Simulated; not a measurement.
# S6P2Tl2, PBE: a self-consistent calculation at fixed positions

Program: an electronic-structure code (development build), plane waves with its own PAW datasets. The cell is a known structure type with other elements put in, at an estimated volume. It was generated, and needn't be a real material. It carries a charge of +1 e.

## Input

Lengths are in Å, energies in eV and positions fractional. Keys for the starting density, mixing and convergence are left out.

```yaml
crystal:
  lattice:
    - [6.235997, 0.0, 0.0]
    - [-3.042402, 5.454901, 0.0]
    - [-1.922167, -1.95243, 6.558469]
  atoms:
    - { symbol: S, position: [0.0761, 0.3345, 0.1901] }
    - { symbol: S, position: [0.9239, 0.6655, 0.8099] }
    - { symbol: S, position: [0.2883, 0.2543, 0.7368] }
    - { symbol: S, position: [0.7117, 0.7457, 0.2632] }
    - { symbol: S, position: [0.5024, 0.1401, 0.2804] }
    - { symbol: S, position: [0.4976, 0.8599, 0.7196] }
    - { symbol: P, position: [0.4546, 0.4375, 0.3312] }
    - { symbol: P, position: [0.5454, 0.5625, 0.6688] }
    - { symbol: Tl, position: [0.8822, 0.2511, 0.661] }
    - { symbol: Tl, position: [0.1178, 0.7489, 0.339] }
kpoints:
  mp_grid: { grid: [4, 4, 3], shift: [0.5, 0.5, 0.5] }
magnetization:
  spin_polarized: false
scf:
  occupations: { method: gaussian, width: 0.0763 }
  lower_state_search: "off"
hamiltonian:
  pseudopotentials: { kind: paw }
  xc: pbe
total_charge: 1
basis:
  ecutwfc: 420
```

## Result

- Free energy: -29819.6588 eV per cell, -2981.9659 eV per atom (its zero depends on the PAW datasets)
- Energy extrapolated to zero smearing: -29819.6513 eV per cell
- Valence electrons: 71
- k-points at the start of the run: 24
- Spin: not polarised

Electrons near each atom are the smooth valence density's integral over a sphere (radii in Å: S 1.32, P 1.39, Tl 1.40). The spheres may overlap, only waves up to 11 Å⁻¹ are summed, and the values aren't ionic charges.

| Atom | Electrons |
|---|---|
| S 1 | 5.39 |
| S 2 | 5.39 |
| S 3 | 5.43 |
| S 4 | 5.43 |
| S 5 | 5.38 |
| S 6 | 5.38 |
| P 7 | 5.47 |
| P 8 | 5.47 |
| Tl 9 | 11.29 |
| Tl 10 | 11.29 |

Long-wave Fourier components of the smooth valence density, as the integral over the cell of the density times exp(-iG·r), in electrons:

| h k l | d, Å | Re | Im |
|---|---|---|---|
| 0 0 1 | 6.559 | -14.6 | 0.00 |
| 1 -1 0 | 5.354 | -4.43 | 0.00 |
| 0 1 0 | 5.228 | -5.55 | 0.00 |
| 1 0 0 | 5.055 | 5.25 | 0.00 |
| 1 0 -1 | 5.004 | 8.09 | 0.00 |
| 0 1 -1 | 4.812 | -9.29 | 0.00 |
| 1 -1 -1 | 4.371 | 12.9 | 0.00 |
| 1 -1 1 | 3.954 | -4.46 | 0.00 |
| 0 1 1 | 3.616 | 8.48 | 0.00 |
| 1 0 1 | 3.433 | -7.34 | 0.00 |
| 1 0 -2 | 3.386 | -7.19 | 0.00 |
| 0 0 2 | 3.279 | -24.0 | 0.00 |
| 0 1 -2 | 3.223 | 15.6 | 0.00 |
| 1 1 -1 | 3.151 | -18.4 | 0.00 |

This state isn't known to be the ground state.
